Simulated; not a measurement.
# Eu3Bi6Mg6, r2SCAN: a self-consistent calculation at fixed positions

Program: an electronic-structure code (development build), plane waves with its own PAW datasets. The cell is a slab in vacuum. It was generated, and needn't be a real material.

## Input

Lengths are in Å, energies in eV and positions fractional. Keys for the starting density, mixing and convergence are left out.

```yaml
crystal:
  lattice:
    - [4.705685, 0.0, 0.0]
    - [-0.078026, -8.137696, 0.0]
    - [0.0, 0.0, 27.78398175]
  atoms:
    - { symbol: Eu, position: [0.605975, 0.008926, 0.40056954] }
    - { symbol: Eu, position: [0.166875, 0.988025, 0.55407776] }
    - { symbol: Eu, position: [0.679011, 0.981002, 0.69406833] }
    - { symbol: Bi, position: [0.60034, 0.258686, 0.30946831] }
    - { symbol: Bi, position: [0.117677, 0.235197, 0.45263793] }
    - { symbol: Bi, position: [0.663188, 0.232767, 0.59846003] }
    - { symbol: Bi, position: [0.12129, 0.724654, 0.35247986] }
    - { symbol: Bi, position: [0.631373, 0.734029, 0.50383817] }
    - { symbol: Bi, position: [0.160717, 0.723065, 0.64807252] }
    - { symbol: Mg, position: [0.5766, 0.63443, 0.30593167] }
    - { symbol: Mg, position: [0.111667, 0.633409, 0.45100037] }
    - { symbol: Mg, position: [0.666869, 0.61693, 0.60010114] }
    - { symbol: Mg, position: [0.081807, 0.367494, 0.35473918] }
    - { symbol: Mg, position: [0.628104, 0.356786, 0.49852966] }
    - { symbol: Mg, position: [0.168834, 0.341667, 0.64872274] }
kpoints:
  mp_grid: { grid: [4, 3, 1], shift: [0.5, 0.0, 0.0] }
magnetization:
  spin_polarized: false
scf:
  occupations: { method: fermi_dirac, width: 0.0688 }
hamiltonian:
  pseudopotentials: { kind: paw }
  xc: r2scan
efield:
  axis: 3
  dipole_correction: true
  amplitude: 0.031
basis:
  ecutwfc: 500
```

## Result

- Free energy: -112348.5090 eV per cell, -7489.9006 eV per atom (its zero depends on the PAW datasets)
- Energy extrapolated to zero smearing: -112348.3797 eV per cell
- Valence electrons: 201
- k-points at the start of the run: 6
- Spin: not polarised

Electrons near each atom are the smooth valence density's integral over a sphere (radii in Å: Eu 1.40, Bi 1.40, Mg 1.40). The spheres may overlap, only waves up to 11 Å⁻¹ are summed, and the values aren't ionic charges.

| Atom | Electrons |
|---|---|
| Eu 1 | 14.62 |
| Eu 2 | 14.66 |
| Eu 3 | 14.66 |
| Bi 4 | 12.97 |
| Bi 5 | 13.06 |
| Bi 6 | 13.07 |
| Bi 7 | 13.08 |
| Bi 8 | 13.06 |
| Bi 9 | 13.03 |
| Mg 10 | 8.81 |
| Mg 11 | 8.83 |
| Mg 12 | 8.86 |
| Mg 13 | 8.93 |
| Mg 14 | 8.83 |
| Mg 15 | 8.77 |

Long-wave Fourier components of the smooth valence density, as its integral over the cell times exp(-iG·r), in electrons:

| h k l | d, Å | Re | Im |
|---|---|---|---|
| 0 0 1 | 27.784 | -143 | -4.12 |
| 0 0 2 | 13.892 | 25.8 | 1.19 |
| 0 0 3 | 9.261 | 43.9 | 5.42 |
| 0 1 0 | 8.138 | 5.47 | -0.35 |
| 0 1 1 | 7.810 | -9.96 | 16.2 |
| 0 1 -1 | 7.810 | 2.35 | -15.3 |
| 0 1 2 | 7.022 | 5.92 | -9.31 |
| 0 1 -2 | 7.022 | -2.26 | 6.95 |
| 0 0 4 | 6.946 | -29.2 | -5.85 |
| 0 1 3 | 6.113 | -0.28 | -9.73 |
| 0 1 -3 | 6.113 | -4.84 | 13.8 |
| 0 0 5 | 5.557 | -16.3 | -3.18 |
| 0 1 4 | 5.283 | -1.01 | 13.3 |
| 0 1 -4 | 5.283 | 4.03 | -12.9 |

This state isn't known to be the ground state.
